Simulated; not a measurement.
# TaCuN2, LDA with spin-orbit coupling: a self-consistent calculation at fixed positions

Program: an electronic-structure code (development build), plane waves with its own PAW datasets. The cell matches entry 4030363 of the Crystallography Open Database, at 0.978 times its volume per atom.

## Input

Lengths are in Å, energies in eV and positions fractional. Keys for the starting density, mixing and convergence are left out.

```yaml
crystal:
  lattice:
    - [3.113201, 0.0, 0.0]
    - [-1.5566, 2.696115, 0.0]
    - [0.0, -1.797407, 5.770411]
  atoms:
    - { symbol: Ta, position: [0.5, 0.0, 0.5] }
    - { symbol: Cu, position: [0.0, 0.0, 0.0] }
    - { symbol: "N", position: [0.119, 0.238, 0.357] }
    - { symbol: "N", position: [0.881, 0.762, 0.643] }
kpoints:
  mp_grid: { grid: [7, 7, 3], shift: [0.0, 0.5, 0.0] }
magnetization:
  noncollinear: true
  spin_orbit: true
scf:
  occupations: { method: cold, width: 0.2871 }
hamiltonian:
  pseudopotentials: { kind: paw_fr }
  xc: lda
basis:
  ecutwfc: 420
```

## Result

- Free energy: -17008.9273 eV per cell, -4252.2318 eV per atom (its zero depends on the PAW datasets)
- Energy extrapolated to zero smearing: -17008.9273 eV per cell
- Valence electrons: 42
- k-points at the start of the run: 44
- Spin: spinor wavefunctions, with every site's spin moment under 0.01 μB

Electrons near each atom are the smooth valence density's integral over a sphere (radii in Å: Ta 1.40, Cu 1.40, N 1.02). The spheres may overlap, only waves up to 11 Å⁻¹ are summed, and the values aren't ionic charges.

| Atom | Electrons |
|---|---|
| Ta 1 | 12.37 |
| Cu 2 | 18.43 |
| N 3 | 5.22 |
| N 4 | 5.22 |

Long-wave Fourier components of the smooth valence density, as its integral over the cell times exp(-iG·r), in electrons:

| h k l | d, Å | Re | Im |
|---|---|---|---|
| 0 0 1 | 5.770 | 1.35 | 0.00 |
| 0 0 2 | 2.885 | 19.1 | 0.00 |
| 1 0 0 | 2.664 | 12.7 | 0.00 |
| 1 -1 0 | 2.664 | 12.7 | 0.00 |
| 0 1 -1 | 2.664 | 12.7 | 0.00 |
| 0 1 0 | 2.574 | 19.2 | 0.00 |
| 1 0 -1 | 2.574 | 19.2 | 0.00 |
| 1 -1 1 | 2.574 | 19.2 | 0.00 |
| 1 0 1 | 2.288 | 11.9 | 0.00 |
| 1 -1 -1 | 2.288 | 11.9 | 0.00 |
| 0 1 -2 | 2.288 | 11.9 | 0.00 |
| 1 0 -2 | 2.127 | 4.09 | 0.00 |
| 1 -1 2 | 2.127 | 4.09 | 0.00 |
| 0 1 1 | 2.127 | 4.09 | 0.00 |

This state isn't known to be the ground state.
